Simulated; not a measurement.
# As8Cr4, PBE: a self-consistent calculation at fixed positions

Program: an electronic-structure code (development build), plane waves with its own PAW datasets. The cell is disordered. It was generated, and needn't be a real material.

## Input

Lengths are in Å, energies in eV and positions fractional. Keys for the starting density, mixing and convergence are left out.

```yaml
crystal:
  lattice:
    - [5.919702, -0.517177, -1.150056]
    - [-0.587771, 6.501681, 1.032183]
    - [0.463536, -1.251294, 6.05043]
  atoms:
    - { symbol: As, position: [0.536121, 0.485155, 0.326397] }
    - { symbol: As, position: [0.60155, 0.182525, 0.569663] }
    - { symbol: As, position: [0.193869, 0.60125, 0.107909] }
    - { symbol: As, position: [0.234778, 0.882308, 0.52406] }
    - { symbol: As, position: [0.962263, 0.465037, 0.452425] }
    - { symbol: As, position: [0.871848, 0.780057, 0.233802] }
    - { symbol: As, position: [0.822286, 0.702484, 0.744069] }
    - { symbol: As, position: [0.740527, 0.349007, 0.002535] }
    - { symbol: Cr, position: [0.515489, 0.977438, 0.14879] }
    - { symbol: Cr, position: [0.143914, 0.174496, 0.235209] }
    - { symbol: Cr, position: [0.363218, 0.489185, 0.727243] }
    - { symbol: Cr, position: [0.010203, 0.125446, 0.769893] }
kpoints:
  mp_grid: { grid: [3, 3, 3], shift: [0.5, 0.5, 0.0] }
magnetization:
  spin_polarized: false
scf:
  occupations: { method: fermi_dirac }
  lower_state_search: "off"
hamiltonian:
  pseudopotentials: { kind: paw }
  xc: pbe
basis:
  ecutwfc: 420
```

## Result

- Free energy: -52348.4227 eV per cell, -4362.3686 eV per atom (its zero depends on the PAW datasets)
- Energy extrapolated to zero smearing: -52348.0934 eV per cell
- Valence electrons: 176
- k-points at the start of the run: 14
- Spin: not polarised

Electrons near each atom are the smooth valence density's integral over a sphere (radii in Å: As 1.40, Cr 1.40). The spheres may overlap, only waves up to 11 Å⁻¹ are summed, and the values aren't ionic charges.

| Atom | Electrons |
|---|---|
| As 1 | 14.06 |
| As 2 | 13.94 |
| As 3 | 13.97 |
| As 4 | 13.90 |
| As 5 | 14.06 |
| As 6 | 14.01 |
| As 7 | 13.82 |
| As 8 | 13.89 |
| Cr 9 | 12.82 |
| Cr 10 | 12.93 |
| Cr 11 | 12.89 |
| Cr 12 | 12.87 |

Long-wave Fourier components of the smooth valence density, as its integral over the cell times exp(-iG·r), in electrons:

| h k l | d, Å | Re | Im |
|---|---|---|---|
| 0 1 0 | 6.457 | -16.7 | -3.47 |
| 0 0 1 | 6.151 | -11.3 | -14.3 |
| 1 0 0 | 5.895 | 8.99 | 4.30 |
| 1 -1 0 | 4.886 | -2.50 | -15.7 |
| 0 1 -1 | 4.627 | -7.49 | 0.05 |
| 1 0 -1 | 4.506 | 7.54 | 2.66 |
| 0 1 1 | 4.298 | 5.17 | 1.16 |
| 1 0 1 | 4.043 | -4.21 | 9.16 |
| 1 1 0 | 3.964 | 5.36 | 3.32 |
| 1 -1 -1 | 3.890 | 5.47 | 8.05 |
| 1 -1 1 | 3.764 | -3.71 | 21.3 |
| 1 1 -1 | 3.527 | 1.75 | -11.3 |
| 0 2 0 | 3.229 | 8.44 | -6.83 |
| 1 1 1 | 3.166 | -3.12 | 15.9 |

This state isn't known to be the ground state.
